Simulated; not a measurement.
# Zn2, r2SCAN: a self-consistent calculation at fixed positions

Program: an electronic-structure code (development build), plane waves with its own PAW datasets. The cell is a known structure type with other elements put in, then strained and with its atoms displaced. It was generated, and needn't be a real material.

## Input

Lengths are in Å, energies in eV and positions fractional. Keys for the starting density, mixing and convergence are left out.

```yaml
crystal:
  lattice:
    - [2.920111, -0.044062, -0.117859]
    - [-0.044062, 3.085041, 0.018904]
    - [-0.117859, 0.018904, 2.963273]
  atoms:
    - { symbol: Zn, position: [0.971733, 0.062909, 0.982929] }
    - { symbol: Zn, position: [0.484705, 0.550594, 0.497127] }
kpoints:
  mp_grid: { grid: [6, 6, 6], shift: [0.0, 0.0, 0.0] }
magnetization:
  spin_polarized: false
scf:
  occupations: { method: tetrahedron }
  lower_state_search: "off"
hamiltonian:
  pseudopotentials: { kind: paw }
  xc: r2scan
basis:
  ecutwfc: 500
```

## Result

- Free energy: -6651.0843 eV per cell, -3325.5421 eV per atom (its zero depends on the PAW datasets)
- Valence electrons: 24
- k-points at the start of the run: 112
- Spin: not polarised

Electrons near each atom are the smooth valence density's integral over a sphere (radii in Å: Zn 1.40). The spheres may overlap, only waves up to 11 Å⁻¹ are summed, and the values aren't ionic charges.

| Atom | Electrons |
|---|---|
| Zn 1 | 11.54 |
| Zn 2 | 11.54 |

Long-wave Fourier components of the smooth valence density, as its integral over the cell times exp(-iG·r), in electrons:

| h k l | d, Å | Re | Im |
|---|---|---|---|
| 0 1 0 | 3.084 | -0.23 | -0.63 |
| 0 0 1 | 2.956 | -0.05 | 0.76 |
| 1 0 0 | 2.912 | -0.09 | 0.68 |
| 1 0 -1 | 2.163 | 13.5 | 1.00 |
| 1 -1 0 | 2.148 | 11.8 | 6.36 |
| 0 1 1 | 2.146 | 12.9 | -3.89 |
| 0 1 -1 | 2.123 | 12.1 | -5.40 |
| 1 1 0 | 2.088 | 12.8 | -2.86 |
| 1 0 1 | 1.996 | 12.4 | 2.50 |
| 1 -1 -1 | 1.795 | -0.17 | 0.37 |
| 1 1 -1 | 1.747 | -0.14 | -0.46 |
| 1 -1 1 | 1.685 | -0.72 | 1.15 |
| 1 1 1 | 1.667 | 0.08 | 0.50 |
| 0 2 0 | 1.542 | 7.54 | -6.53 |

This state isn't known to be the ground state.
